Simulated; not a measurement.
# Se4Cu3Ta, a composed functional: a self-consistent calculation at fixed positions

Program: an electronic-structure code (development build), plane waves with its own PAW datasets. The cell is a known structure type with other elements put in, then strained and with its atoms displaced. It was generated, and needn't be a real material.

## Input

Lengths are in Å, energies in eV and positions fractional. Keys for the starting density, mixing and convergence are left out.

```yaml
crystal:
  lattice:
    - [-3.738685, 3.742495, 3.723385]
    - [3.724431, -3.746632, 3.713269]
    - [3.696869, 3.704816, -3.727523]
  atoms:
    - { symbol: Se, position: [0.376259, 0.388033, 0.342248] }
    - { symbol: Se, position: [0.675879, 0.061335, 0.064683] }
    - { symbol: Se, position: [0.010107, 0.988028, 0.642416] }
    - { symbol: Se, position: [0.952464, 0.56728, 0.969153] }
    - { symbol: Cu, position: [0.028848, 0.499277, 0.497648] }
    - { symbol: Cu, position: [0.548831, 0.014277, 0.539941] }
    - { symbol: Cu, position: [0.496833, 0.48478, 0.939466] }
    - { symbol: Ta, position: [0.021081, 0.017233, 0.027007] }
kpoints:
  mp_grid: { grid: [4, 4, 4], shift: [0.0, 0.0, 0.0] }
magnetization:
  spin_polarized: false
scf:
  occupations: { method: fermi_dirac }
  lower_state_search: "off"
hamiltonian:
  pseudopotentials: { kind: paw }
  xc:
    exchange: { pbe: { weight: 1.0, kappa: 1.227, mu: 0.1421 } }
    correlation: lda
basis:
  ecutwfc: 420
```

## Result

- Free energy: -51656.7650 eV per cell, -6457.0956 eV per atom (its zero depends on the PAW datasets)
- Energy extrapolated to zero smearing: -51656.7457 eV per cell
- Valence electrons: 134
- k-points at the start of the run: 36
- Spin: not polarised

Electrons near each atom are the smooth valence density's integral over a sphere (radii in Å: Se 1.40, Cu 1.40, Ta 1.40). The spheres may overlap, only waves up to 11 Å⁻¹ are summed, and the values aren't ionic charges.

| Atom | Electrons |
|---|---|
| Se 1 | 15.19 |
| Se 2 | 15.06 |
| Se 3 | 15.05 |
| Se 4 | 14.90 |
| Cu 5 | 17.96 |
| Cu 6 | 17.86 |
| Cu 7 | 17.90 |
| Ta 8 | 11.37 |

Long-wave Fourier components of the smooth valence density, as the integral over the cell of the density times exp(-iG·r), in electrons:

| h k l | d, Å | Re | Im |
|---|---|---|---|
| 1 -1 0 | 5.286 | 0.27 | 4.42 |
| 0 1 -1 | 5.265 | 1.80 | -4.60 |
| 1 0 -1 | 5.263 | 1.66 | 6.01 |
| 1 0 0 | 5.259 | 4.36 | 6.37 |
| 0 1 0 | 5.243 | -3.79 | -11.9 |
| 0 0 1 | 5.227 | 2.13 | 5.10 |
| 1 -1 1 | 3.724 | 27.6 | -5.45 |
| 1 1 -1 | 3.718 | 18.5 | -10.8 |
| 1 -1 -1 | 3.711 | 14.6 | -9.49 |
| 2 -1 0 | 3.050 | -14.1 | -32.9 |
| 1 -2 1 | 3.048 | -8.69 | 25.5 |
| 2 -1 -1 | 3.047 | -10.5 | -22.8 |
| 2 0 -1 | 3.044 | -16.6 | -15.0 |
| 1 -2 0 | 3.041 | -12.0 | 20.1 |

This state isn't known to be the ground state.
